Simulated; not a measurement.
# CaNi2Ge2, HSE06: a self-consistent calculation at fixed positions

Program: an electronic-structure code (development build), plane waves with its own PAW datasets. The cell is a known structure type with other elements put in, at an estimated volume. It was generated, and needn't be a real material.

## Input

Lengths are in Å, energies in eV and positions fractional. Keys for the starting density, mixing and convergence are left out.

```yaml
crystal:
  lattice:
    - [0.0, 4.161341, 0.0]
    - [4.161341, 0.0, 0.0]
    - [2.08067, 2.08067, -4.804799]
  atoms:
    - { symbol: Ca, position: [0.0, 0.0, 0.0] }
    - { symbol: Ni, position: [0.75, 0.25, 0.5] }
    - { symbol: Ni, position: [0.25, 0.75, 0.5] }
    - { symbol: Ge, position: [0.379, 0.379, 0.242] }
    - { symbol: Ge, position: [0.621, 0.621, 0.758] }
kpoints:
  mp_grid: { grid: [3, 3, 3], shift: [0, 0, 0] }
magnetization:
  spin_polarized: false
scf:
  occupations: { method: fermi_dirac }
hamiltonian:
  pseudopotentials: { kind: paw }
  xc: hse06
basis:
  ecutwfc: 420
```

## Result

The hybrid ran on the mesh above. Its free energy and density were then corrected to a 5×5×4 mesh, by adding the change that a PBE run showed between the two meshes.

- Free energy: -22087.0319 eV per cell, -4417.4064 eV per atom (its zero depends on the PAW datasets)
- Valence electrons: 74
- k-points at the start of the run: 6
- Spin: not polarised

Electrons near each atom are the smooth valence density's integral over a sphere (radii in Å: Ca 1.40, Ni 1.38, Ge 1.40). The spheres may overlap, only waves up to 11 Å⁻¹ are summed, and the values aren't ionic charges.

| Atom | Electrons |
|---|---|
| Ca 1 | 8.49 |
| Ni 2 | 17.89 |
| Ni 3 | 17.89 |
| Ge 4 | 13.33 |
| Ge 5 | 13.33 |

Long-wave Fourier components of the smooth valence density, as its integral over the cell times exp(-iG·r), in electrons:

| h k l | d, Å | Re | Im |
|---|---|---|---|
| 0 0 1 | 4.805 | -23.3 | 0.00 |
| 0 1 0 | 3.819 | -9.13 | 0.00 |
| 1 0 0 | 3.819 | -9.13 | 0.00 |
| 0 1 1 | 3.819 | -9.13 | 0.00 |
| 1 0 1 | 3.819 | -9.13 | 0.00 |
| 1 1 1 | 2.942 | -2.54 | 0.00 |
| 1 -1 0 | 2.942 | -2.54 | 0.00 |
| 0 1 2 | 2.538 | 16.1 | 0.00 |
| 0 1 -1 | 2.538 | 16.1 | 0.00 |
| 1 0 2 | 2.538 | 16.1 | 0.00 |
| 1 0 -1 | 2.538 | 16.1 | 0.00 |
| 1 1 0 | 2.509 | 30.4 | 0.00 |
| 1 1 2 | 2.509 | 30.4 | 0.00 |
| 1 -1 1 | 2.509 | 30.4 | 0.00 |

This state isn't known to be the ground state.
